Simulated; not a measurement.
# Hg2Li2O8Cr, PBE: a self-consistent calculation at fixed positions

Program: an electronic-structure code (development build), plane waves with its own PAW datasets. The cell is a known structure type with other elements put in, at an estimated volume. It was generated, and needn't be a real material.

## Input

Lengths are in Å, energies in eV and positions fractional. Keys for the starting density, mixing and convergence are left out.

```yaml
crystal:
  lattice:
    - [5.1485543, 0.0, 0.0]
    - [-2.52581381, 5.30739635, 0.0]
    - [0.15826566, 2.29369289, 5.68012397]
  atoms:
    - { symbol: Hg, position: [0.2643, 0.5337, 0.6649], spin: 0.6 }
    - { symbol: Hg, position: [0.7357, 0.4663, 0.3351], spin: 0.6 }
    - { symbol: Li, position: [0.027, 0.072, 0.254], spin: 0.6 }
    - { symbol: Li, position: [0.973, 0.928, 0.746], spin: 0.6 }
    - { symbol: O, position: [0.9678, 0.2421, 0.9231], spin: 0.6 }
    - { symbol: O, position: [0.0322, 0.7579, 0.0769], spin: 0.6 }
    - { symbol: O, position: [0.5136, 0.7499, 0.81], spin: 0.6 }
    - { symbol: O, position: [0.4864, 0.2501, 0.19], spin: 0.6 }
    - { symbol: O, position: [0.5482, 0.7218, 0.3299], spin: 0.6 }
    - { symbol: O, position: [0.4518, 0.2782, 0.6701], spin: 0.6 }
    - { symbol: O, position: [0.0437, 0.7276, 0.543], spin: 0.6 }
    - { symbol: O, position: [0.9563, 0.2724, 0.457], spin: 0.6 }
    - { symbol: Cr, position: [0.5, 0.0, 0.0], spin: 0.06 }
kpoints:
  mp_grid: { grid: [4, 4, 3], shift: [0.5, 0.5, 0.0] }
magnetization:
  spin_polarized: true
scf:
  occupations: { method: methfessel_paxton, width: 0.0451 }
hamiltonian:
  pseudopotentials: { kind: paw }
  xc: pbe
basis:
  ecutwfc: 420
```

## Result

- Free energy: -35936.1274 eV per cell, -2764.3175 eV per atom (its zero depends on the PAW datasets)
- Valence electrons: 108
- Spin: collinear
- Total spin moment of the cell: about -1.4 μB

Electrons near each atom are the smooth valence density's integral over a sphere (radii in Å: Hg 1.40, Li 1.40, O 0.95, Cr 1.40). The spheres may overlap, only waves up to 11 Å⁻¹ are summed, and the values aren't ionic charges. The spin moments are the program's own, from other spheres that don't overlap.

| Atom | Electrons | Spin moment, μB |
|---|---|---|
| Hg 1 | 19.38 | 0.06 |
| Hg 2 | 19.38 | 0.06 |
| Li 3 | 3.04 | 0.00 |
| Li 4 | 3.04 | 0.00 |
| O 5 | 5.61 | 0.13 |
| O 6 | 5.61 | 0.13 |
| O 7 | 5.61 | 0.26 |
| O 8 | 5.61 | 0.26 |
| O 9 | 5.54 | 0.04 |
| O 10 | 5.54 | 0.04 |
| O 11 | 5.55 | 0.06 |
| O 12 | 5.55 | 0.06 |
| Cr 13 | 12.91 | -2.23 |

Long-wave Fourier components of the smooth valence density, as its integral over the cell times exp(-iG·r), in electrons:

| h k l | d, Å | Re | Im |
|---|---|---|---|
| 0 0 1 | 5.680 | -7.52 | 0.00 |
| 0 1 0 | 4.921 | -18.9 | 0.00 |
| 0 1 1 | 4.688 | 23.5 | 0.00 |
| 1 -1 0 | 4.562 | -10.8 | 0.00 |
| 1 0 0 | 4.560 | -9.62 | 0.00 |
| 1 0 1 | 3.952 | 17.0 | 0.00 |
| 1 -1 -1 | 3.855 | 19.1 | 0.00 |
| 1 -1 1 | 3.319 | -32.5 | 0.00 |
| 1 0 -1 | 3.259 | -31.2 | 0.00 |
| 0 1 -1 | 3.177 | 29.7 | 0.00 |
| 0 1 2 | 2.992 | 20.3 | 0.00 |
| 1 1 1 | 2.888 | -31.0 | 0.00 |
| 1 -2 -1 | 2.851 | -30.3 | 0.00 |
| 0 0 2 | 2.840 | -4.60 | 0.00 |

This state isn't known to be the ground state.
